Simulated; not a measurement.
# YSi2, r2SCAN: a self-consistent calculation at fixed positions

Program: an electronic-structure code (development build), plane waves with its own PAW datasets. The cell is strained, with displaced atoms. It was generated, and needn't be a real material.

## Input

Lengths are in Å, energies in eV and positions fractional. Keys for the starting density, mixing and convergence are left out.

```yaml
crystal:
  lattice:
    - [3.691386, -0.026618, 0.077074]
    - [-1.868745, 3.310071, -0.016263]
    - [0.083312, 0.027801, 4.038232]
  atoms:
    - { symbol: "Y", position: [0.9824, 0.013123, 0.989206] }
    - { symbol: Si, position: [0.350221, 0.687267, 0.472634] }
    - { symbol: Si, position: [0.651552, 0.328325, 0.478235] }
kpoints:
  mp_grid: { grid: [6, 6, 5], shift: [0.5, 0.0, 0.0] }
magnetization:
  spin_polarized: false
scf:
  occupations: { method: gaussian, width: 0.1235 }
  lower_state_search: "off"
hamiltonian:
  pseudopotentials: { kind: paw }
  xc: r2scan
basis:
  ecutwfc: 500
```

## Result

- Free energy: -5138.6831 eV per cell, -1712.8944 eV per atom (its zero depends on the PAW datasets)
- Energy extrapolated to zero smearing: -5138.6772 eV per cell
- Valence electrons: 19
- k-points at the start of the run: 90
- Spin: not polarised

Electrons near each atom are the smooth valence density's integral over a sphere (radii in Å: Y 1.40, Si 1.40). The spheres may overlap, only waves up to 11 Å⁻¹ are summed, and the values aren't ionic charges.

| Atom | Electrons |
|---|---|
| Y 1 | 9.10 |
| Si 2 | 4.18 |
| Si 3 | 4.17 |

Long-wave Fourier components of the smooth valence density, as its integral over the cell times exp(-iG·r), in electrons:

| h k l | d, Å | Re | Im |
|---|---|---|---|
| 0 0 1 | 4.035 | 3.00 | -0.16 |
| 0 1 0 | 3.296 | 4.64 | -0.43 |
| 1 -1 0 | 3.239 | 4.30 | 1.06 |
| 1 0 0 | 3.199 | 4.04 | 0.65 |
| 0 1 1 | 2.571 | 4.85 | -0.01 |
| 1 -1 1 | 2.563 | 4.78 | 1.23 |
| 1 0 1 | 2.561 | 4.97 | 0.87 |
| 0 1 -1 | 2.535 | 4.61 | -0.72 |
| 1 -1 -1 | 2.490 | 4.55 | 0.45 |
| 1 0 -1 | 2.456 | 4.60 | 0.06 |
| 0 0 2 | 2.018 | 2.87 | 0.42 |
| 1 -2 0 | 1.900 | 2.29 | 0.67 |
| 1 1 0 | 1.876 | 2.30 | 0.07 |
| 2 -1 0 | 1.844 | 2.00 | 0.68 |

This state isn't known to be the ground state.
